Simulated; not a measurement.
# Ca3Os2O10, r2SCAN: a self-consistent calculation at fixed positions

Program: an electronic-structure code (development build), plane waves with its own PAW datasets. The cell is a known structure type with other elements put in, at an estimated volume. It was generated, and needn't be a real material.

## Input

Lengths are in Å, energies in eV and positions fractional. Keys for the starting density, mixing and convergence are left out.

```yaml
crystal:
  lattice:
    - [3.79576, 3.82071, 0.0]
    - [3.79576, -3.82071, 0.0]
    - [2.905179, 0.0, -6.020379]
  atoms:
    - { symbol: Ca, position: [0.5, 0.5, 0.0] }
    - { symbol: Ca, position: [0.24319, 0.75681, 0.5] }
    - { symbol: Ca, position: [0.75681, 0.24319, 0.5] }
    - { symbol: Os, position: [0.13397, 0.13397, 0.82162] }
    - { symbol: Os, position: [0.86603, 0.86603, 0.17838] }
    - { symbol: O, position: [0.86059, 0.86059, 0.8941] }
    - { symbol: O, position: [0.13941, 0.13941, 0.1059] }
    - { symbol: O, position: [0.37728, 0.90258, 0.78779] }
    - { symbol: O, position: [0.09742, 0.62272, 0.21221] }
    - { symbol: O, position: [0.62272, 0.09742, 0.21221] }
    - { symbol: O, position: [0.90258, 0.37728, 0.78779] }
    - { symbol: O, position: [0.40242, 0.40242, 0.71862] }
    - { symbol: O, position: [0.59758, 0.59758, 0.28138] }
    - { symbol: O, position: [0.17857, 0.17857, 0.52311] }
    - { symbol: O, position: [0.82143, 0.82143, 0.47689] }
kpoints:
  mp_grid: { grid: [4, 4, 3], shift: [0.5, 0.5, 0.5] }
magnetization:
  spin_polarized: false
scf:
  occupations: { method: fermi_dirac }
  lower_state_search: "off"
hamiltonian:
  pseudopotentials: { kind: paw }
  xc: r2scan
total_charge: -1
basis:
  ecutwfc: 500
```

## Result

- Free energy: -33939.0349 eV per cell, -2262.6023 eV per atom (its zero depends on the PAW datasets)
- Energy extrapolated to zero smearing: -33938.9688 eV per cell
- Valence electrons: 123
- k-points at the start of the run: 16
- Spin: not polarised

Electrons near each atom are the smooth valence density's integral over a sphere (radii in Å: Ca 1.40, Os 1.40, O 0.95). The spheres may overlap, only waves up to 11 Å⁻¹ are summed, and the values aren't ionic charges.

| Atom | Electrons |
|---|---|
| Ca 1 | 8.58 |
| Ca 2 | 8.56 |
| Ca 3 | 8.56 |
| Os 4 | 16.71 |
| Os 5 | 16.71 |
| O 6 | 5.85 |
| O 7 | 5.85 |
| O 8 | 5.78 |
| O 9 | 5.78 |
| O 10 | 5.78 |
| O 11 | 5.78 |
| O 12 | 5.85 |
| O 13 | 5.85 |
| O 14 | 5.80 |
| O 15 | 5.80 |

Long-wave Fourier components of the smooth valence density, as its integral over the cell times exp(-iG·r), in electrons:

| h k l | d, Å | Re | Im |
|---|---|---|---|
| 0 0 1 | 6.020 | 4.01 | 0.00 |
| 1 0 0 | 5.095 | 13.5 | 0.00 |
| 0 1 0 | 5.095 | 13.5 | 0.00 |
| 0 1 1 | 4.715 | 21.6 | 0.00 |
| 1 0 1 | 4.715 | 21.6 | 0.00 |
| 1 -1 0 | 3.821 | 25.5 | 0.00 |
| 1 1 1 | 3.755 | 19.6 | 0.00 |
| 1 1 0 | 3.418 | 8.47 | 0.00 |
| 1 0 -1 | 3.386 | -15.0 | 0.00 |
| 0 1 -1 | 3.386 | -15.0 | 0.00 |
| 1 -1 -1 | 3.226 | 17.7 | 0.00 |
| 1 -1 1 | 3.226 | 17.7 | 0.00 |
| 0 1 2 | 3.062 | -1.32 | 0.00 |
| 1 0 2 | 3.062 | -1.32 | 0.00 |

This state isn't known to be the ground state.
